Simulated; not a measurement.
# Sn3Ce, ωPBEh: a self-consistent calculation at fixed positions

Program: an electronic-structure code (development build), plane waves with its own PAW datasets. The cell is a known structure type with other elements put in, at an estimated volume. It was generated, and needn't be a real material.

## Input

Lengths are in Å, energies in eV and positions fractional. Keys for the starting density, mixing and convergence are left out.

```yaml
crystal:
  lattice:
    - [4.84815976, 0.0, 0.0]
    - [0.0, 4.84815976, 0.0]
    - [0.0, 0.0, 4.84815976]
  atoms:
    - { symbol: Sn, position: [0.0, 0.5, 0.5] }
    - { symbol: Sn, position: [0.5, 0.0, 0.5] }
    - { symbol: Sn, position: [0.5, 0.5, 0.0] }
    - { symbol: Ce, position: [0.0, 0.0, 0.0], spin: 1.0 }
kpoints:
  mp_grid: { grid: [4, 4, 4], shift: [0, 0, 0] }
magnetization:
  spin_polarized: true
scf:
  occupations: { method: fermi_dirac }
hamiltonian:
  pseudopotentials: { kind: paw }
  xc: wpbeh
basis:
  ecutwfc: 420
```

## Result

- Free energy: -24652.0348 eV per cell, -6163.0087 eV per atom (its zero depends on the PAW datasets)
- Energy extrapolated to zero smearing: -24651.9936 eV per cell
- Valence electrons: 54
- k-points at the start of the run: 10
- Spin: collinear
- Total spin moment of the cell: about 1.0 μB

Electrons near each atom are the smooth valence density's integral over a sphere (radii in Å: Sn 1.40, Ce 1.40). The spheres may overlap, only waves up to 11 Å⁻¹ are summed, and the values aren't ionic charges. The spin moments are the program's own, from other spheres that don't overlap.

| Atom | Electrons | Spin moment, μB |
|---|---|---|
| Sn 1 | 12.15 | -0.01 |
| Sn 2 | 12.15 | -0.01 |
| Sn 3 | 12.16 | 0.01 |
| Ce 4 | 9.27 | 1.00 |

Long-wave Fourier components of the smooth valence density, as its integral over the cell times exp(-iG·r), in electrons:

| h k l | d, Å | Re | Im |
|---|---|---|---|
| 0 0 1 | 4.848 | -3.08 | 0.00 |
| 0 1 0 | 4.848 | -3.08 | 0.00 |
| 1 0 0 | 4.848 | -3.08 | 0.00 |
| 0 1 1 | 3.428 | -3.57 | 0.00 |
| 0 1 -1 | 3.428 | -3.57 | 0.00 |
| 1 0 1 | 3.428 | -3.57 | 0.00 |
| 1 0 -1 | 3.428 | -3.57 | 0.00 |
| 1 1 0 | 3.428 | -3.57 | 0.00 |
| 1 -1 0 | 3.428 | -3.57 | 0.00 |
| 1 1 1 | 2.799 | 26.8 | 0.00 |
| 1 1 -1 | 2.799 | 26.8 | 0.00 |
| 1 -1 1 | 2.799 | 26.8 | 0.00 |
| 1 -1 -1 | 2.799 | 26.8 | 0.00 |
| 0 0 2 | 2.424 | 22.6 | 0.00 |

This state isn't known to be the ground state. A hybrid can settle in a wrong state on a partly filled d or f shell, so these values are doubtful.
